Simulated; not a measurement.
# Ge2Ir2Y2, a composed functional: a self-consistent calculation at fixed positions

Program: an electronic-structure code (development build), plane waves with its own PAW datasets. The cell is a known structure type with other elements put in, at an estimated volume. It was generated, and needn't be a real material.

## Input

Lengths are in Å, energies in eV and positions fractional. Keys for the starting density, mixing and convergence are left out.

```yaml
crystal:
  lattice:
    - [2.178926, 3.774008, 0.0]
    - [-2.178926, 3.774008, 0.0]
    - [0.0, 0.0, 7.222176]
  atoms:
    - { symbol: Ge, position: [0.3333, 0.3334, 0.825] }
    - { symbol: Ge, position: [0.6666, 0.6667, 0.325] }
    - { symbol: Ir, position: [0.3333, 0.3334, 0.25] }
    - { symbol: Ir, position: [0.6666, 0.6667, 0.75] }
    - { symbol: "Y", position: [0.0, 0.0, 0.0341] }
    - { symbol: "Y", position: [0.0, 0.0, 0.5341] }
kpoints:
  mp_grid: { grid: [3, 3, 2], shift: [0, 0, 0] }
magnetization:
  spin_polarized: false
scf:
  occupations: { method: fermi_dirac, width: 0.0985 }
hamiltonian:
  pseudopotentials: { kind: paw }
  xc:
    exchange: pbe
    correlation: pbe
    exx: { coeff: 0.375, omega: 0.219 }
basis:
  ecutwfc: 420
```

## Result

The hybrid ran on the mesh above. Its free energy and density were then corrected to a 5×5×3 mesh, by adding the change that a PBE run showed between the two meshes.

- Free energy: -40178.3785 eV per cell, -6696.3964 eV per atom (its zero depends on the PAW datasets)
- Valence electrons: 84
- k-points at the start of the run: 8
- Spin: not polarised

Electrons near each atom are the smooth valence density's integral over a sphere (radii in Å: Ge 1.40, Ir 1.40, Y 1.40). The spheres may overlap, only waves up to 11 Å⁻¹ are summed, and the values aren't ionic charges.

| Atom | Electrons |
|---|---|
| Ge 1 | 13.13 |
| Ge 2 | 13.13 |
| Ir 3 | 16.10 |
| Ir 4 | 16.10 |
| Y 5 | 8.85 |
| Y 6 | 8.85 |

Long-wave Fourier components of the smooth valence density, as the integral over the cell of the density times exp(-iG·r), in electrons:

| h k l | d, Å | Re | Im |
|---|---|---|---|
| 0 1 0 | 3.774 | -9.79 | 0.01 |
| 1 0 0 | 3.774 | -9.79 | -0.01 |
| 1 1 0 | 3.774 | -9.78 | 0.00 |
| 0 0 2 | 3.611 | -24.6 | 11.9 |
| 0 1 1 | 3.345 | -3.36 | -8.08 |
| 0 1 -1 | 3.345 | 3.36 | -8.08 |
| 1 0 1 | 3.345 | -3.36 | -8.08 |
| 1 0 -1 | 3.345 | 3.36 | -8.08 |
| 1 1 1 | 3.345 | 3.36 | 8.08 |
| 1 1 -1 | 3.345 | -3.36 | 8.08 |
| 0 1 2 | 2.609 | 21.6 | -10.8 |
| 0 1 -2 | 2.609 | 21.6 | 10.8 |
| 1 0 2 | 2.609 | 21.6 | -10.8 |
| 1 0 -2 | 2.609 | 21.6 | 10.8 |

This state isn't known to be the ground state.
